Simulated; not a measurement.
# Ge2CeCo2, PBE: a self-consistent calculation at fixed positions

Program: an electronic-structure code (development build), plane waves with its own PAW datasets. The cell is a known structure type with other elements put in, then strained and with its atoms displaced. It was generated, and needn't be a real material.

## Input

Lengths are in Å, energies in eV and positions fractional. Keys for the starting density, mixing and convergence are left out.

```yaml
crystal:
  lattice:
    - [-0.010294, 3.983338, 0.075594]
    - [3.937649, -0.010294, 0.057342]
    - [1.892869, 1.893175, -4.900497]
  atoms:
    - { symbol: Ge, position: [0.374505, 0.377434, 0.23714] }
    - { symbol: Ge, position: [0.656837, 0.60779, 0.781818] }
    - { symbol: Ce, position: [0.969382, 0.993313, 0.998191] }
    - { symbol: Co, position: [0.695408, 0.21171, 0.518962] }
    - { symbol: Co, position: [0.24942, 0.717632, 0.500722] }
kpoints:
  mp_grid: { grid: [5, 5, 4], shift: [0.5, 0.5, 0.0] }
magnetization:
  spin_polarized: false
scf:
  occupations: { method: fermi_dirac }
  lower_state_search: "off"
hamiltonian:
  pseudopotentials: { kind: paw }
  xc: pbe
basis:
  ecutwfc: 420
```

## Result

- Free energy: -25419.6667 eV per cell, -5083.9333 eV per atom (its zero depends on the PAW datasets)
- Energy extrapolated to zero smearing: -25419.5635 eV per cell
- Valence electrons: 74
- k-points at the start of the run: 51
- Spin: not polarised

Electrons near each atom are the smooth valence density's integral over a sphere (radii in Å: Ge 1.40, Ce 1.40, Co 1.39). The spheres may overlap, only waves up to 11 Å⁻¹ are summed, and the values aren't ionic charges.

| Atom | Electrons |
|---|---|
| Ge 1 | 13.53 |
| Ge 2 | 13.57 |
| Ce 3 | 9.51 |
| Co 4 | 16.87 |
| Co 5 | 16.89 |

Long-wave Fourier components of the smooth valence density, as its integral over the cell times exp(-iG·r), in electrons:

| h k l | d, Å | Re | Im |
|---|---|---|---|
| 0 0 1 | 4.963 | -18.6 | 1.77 |
| 1 0 0 | 3.744 | -12.1 | 1.77 |
| 0 1 0 | 3.696 | -9.43 | -0.37 |
| 1 0 1 | 3.648 | -9.06 | 4.51 |
| 0 1 1 | 3.623 | -9.14 | 0.71 |
| 1 -1 0 | 2.808 | -1.95 | -0.89 |
| 1 1 1 | 2.791 | -0.80 | -9.01 |
| 1 0 -1 | 2.593 | 20.5 | 1.38 |
| 0 1 -1 | 2.570 | 11.3 | 0.62 |
| 1 0 2 | 2.498 | 8.35 | -0.86 |
| 0 1 2 | 2.497 | 10.1 | -0.70 |
| 1 1 0 | 2.483 | 22.7 | 9.30 |
| 0 0 2 | 2.481 | 8.73 | -0.70 |
| 1 -1 -1 | 2.450 | 24.4 | 0.72 |

This state isn't known to be the ground state.
